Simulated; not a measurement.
# P2Si4Be, PBE: a self-consistent calculation at fixed positions

Program: an electronic-structure code (development build), plane waves with its own PAW datasets. The cell is a known structure type with other elements put in, at an estimated volume. It was generated, and needn't be a real material.

## Input

Lengths are in Å, energies in eV and positions fractional. Keys for the starting density, mixing and convergence are left out.

```yaml
crystal:
  lattice:
    - [4.556547, 0.0, 0.0]
    - [-2.278274, 3.946086, 0.0]
    - [0.0, -2.630721, 6.831013]
  atoms:
    - { symbol: P, position: [0.07885, 0.1577, 0.23655] }
    - { symbol: P, position: [0.92115, 0.8423, 0.76345] }
    - { symbol: Si, position: [0.37662, 0.75324, 0.12986] }
    - { symbol: Si, position: [0.62338, 0.24676, 0.87014] }
    - { symbol: Si, position: [0.20862, 0.41724, 0.62586] }
    - { symbol: Si, position: [0.79138, 0.58276, 0.37414] }
    - { symbol: Be, position: [0.0, 0.0, 0.0] }
kpoints:
  mp_grid: { grid: [5, 5, 3], shift: [0.0, 0.5, 0.5] }
magnetization:
  spin_polarized: false
scf:
  occupations: { method: fermi_dirac, width: 0.0239 }
  lower_state_search: "off"
hamiltonian:
  pseudopotentials: { kind: paw }
  xc: pbe
basis:
  ecutwfc: 420
```

## Result

- Free energy: -4138.4803 eV per cell, -591.2115 eV per atom (its zero depends on the PAW datasets)
- Energy extrapolated to zero smearing: -4138.4764 eV per cell
- Valence electrons: 28
- k-points at the start of the run: 24
- Spin: not polarised

Electrons near each atom are the smooth valence density's integral over a sphere (radii in Å: P 1.39, Si 1.40, Be 1.31). The spheres may overlap, only waves up to 11 Å⁻¹ are summed, and the values aren't ionic charges.

| Atom | Electrons |
|---|---|
| P 1 | 4.79 |
| P 2 | 4.79 |
| Si 3 | 2.91 |
| Si 4 | 2.91 |
| Si 5 | 2.87 |
| Si 6 | 2.87 |
| Be 7 | 3.57 |

Long-wave Fourier components of the smooth valence density, as its integral over the cell times exp(-iG·r), in electrons:

| h k l | d, Å | Re | Im |
|---|---|---|---|
| 0 0 1 | 6.831 | 2.24 | 0.00 |
| 1 -1 0 | 3.875 | 4.16 | 0.00 |
| 0 1 -1 | 3.875 | 4.19 | 0.00 |
| 1 0 0 | 3.875 | 4.16 | 0.00 |
| 0 1 0 | 3.682 | 1.04 | 0.00 |
| 1 0 -1 | 3.682 | 1.05 | 0.00 |
| 1 -1 1 | 3.682 | 1.05 | 0.00 |
| 0 0 2 | 3.416 | -3.74 | 0.00 |
| 1 -1 -1 | 3.126 | -1.85 | 0.00 |
| 0 1 -2 | 3.126 | -1.85 | 0.00 |
| 1 0 1 | 3.126 | -1.85 | 0.00 |
| 0 1 1 | 2.843 | 0.99 | 0.00 |
| 1 0 -2 | 2.843 | 1.02 | 0.00 |
| 1 -1 2 | 2.843 | 1.02 | 0.00 |

This state isn't known to be the ground state.
